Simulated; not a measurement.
# Pt3In2O6, r2SCAN: a self-consistent calculation at fixed positions

Program: an electronic-structure code (development build), plane waves with its own PAW datasets. The cell is disordered. It was generated, and needn't be a real material.

## Input

Lengths are in Å, energies in eV and positions fractional. Keys for the starting density, mixing and convergence are left out.

```yaml
crystal:
  lattice:
    - [5.603143, 0.078258, 0.133992]
    - [0.226781, 5.734933, 1.024015]
    - [-0.939508, -0.037813, 4.345802]
  atoms:
    - { symbol: Pt, position: [0.204028, 0.782655, 0.11399] }
    - { symbol: Pt, position: [0.649538, 0.61439, 0.019942] }
    - { symbol: Pt, position: [0.923451, 0.707626, 0.562209] }
    - { symbol: In, position: [0.552824, 0.081975, 0.529908] }
    - { symbol: In, position: [0.092643, 0.261619, 0.886547] }
    - { symbol: O, position: [0.636618, 0.458039, 0.578086] }
    - { symbol: O, position: [0.021726, 0.395904, 0.331944] }
    - { symbol: O, position: [0.172763, 0.989869, 0.585794] }
    - { symbol: O, position: [0.5487, 0.232209, 0.990391] }
    - { symbol: O, position: [0.849221, 0.153297, 0.242083] }
    - { symbol: O, position: [0.313104, 0.45707, 0.537031] }
kpoints:
  mp_grid: { grid: [4, 3, 4], shift: [0.0, 0.0, 0.5] }
magnetization:
  spin_polarized: false
scf:
  occupations: { method: fermi_dirac }
  lower_state_search: "off"
hamiltonian:
  pseudopotentials: { kind: paw }
  xc: r2scan
basis:
  ecutwfc: 500
```

## Result

- Free energy: -52225.6999 eV per cell, -4747.7909 eV per atom (its zero depends on the PAW datasets)
- Energy extrapolated to zero smearing: -52225.5847 eV per cell
- Valence electrons: 116
- k-points at the start of the run: 24
- Spin: not polarised

Electrons near each atom are the smooth valence density's integral over a sphere (radii in Å: Pt 1.40, In 1.40, O 0.95). The spheres may overlap, only waves up to 11 Å⁻¹ are summed, and the values aren't ionic charges.

| Atom | Electrons |
|---|---|
| Pt 1 | 16.77 |
| Pt 2 | 16.74 |
| Pt 3 | 16.93 |
| In 4 | 11.28 |
| In 5 | 11.33 |
| O 6 | 5.52 |
| O 7 | 5.51 |
| O 8 | 5.53 |
| O 9 | 5.49 |
| O 10 | 5.45 |
| O 11 | 5.48 |

Long-wave Fourier components of the smooth valence density, as its integral over the cell times exp(-iG·r), in electrons:

| h k l | d, Å | Re | Im |
|---|---|---|---|
| 0 1 0 | 5.737 | -9.59 | 8.41 |
| 1 0 0 | 5.484 | 7.88 | 1.95 |
| 0 0 1 | 4.304 | -1.71 | -0.51 |
| 1 1 0 | 4.152 | 0.29 | -2.62 |
| 1 -1 0 | 3.800 | -0.27 | -16.9 |
| 1 0 -1 | 3.771 | -4.16 | -2.24 |
| 0 1 1 | 3.762 | 0.22 | 1.68 |
| 1 -1 -1 | 3.285 | -1.29 | -5.39 |
| 0 1 -1 | 3.193 | -9.36 | 3.28 |
| 1 0 1 | 3.099 | -6.18 | -5.42 |
| 1 1 -1 | 3.032 | 13.9 | -9.11 |
| 1 1 1 | 2.946 | 11.3 | -32.0 |
| 0 2 0 | 2.868 | -13.5 | -12.5 |
| 2 0 0 | 2.742 | 2.70 | -21.4 |

This state isn't known to be the ground state.
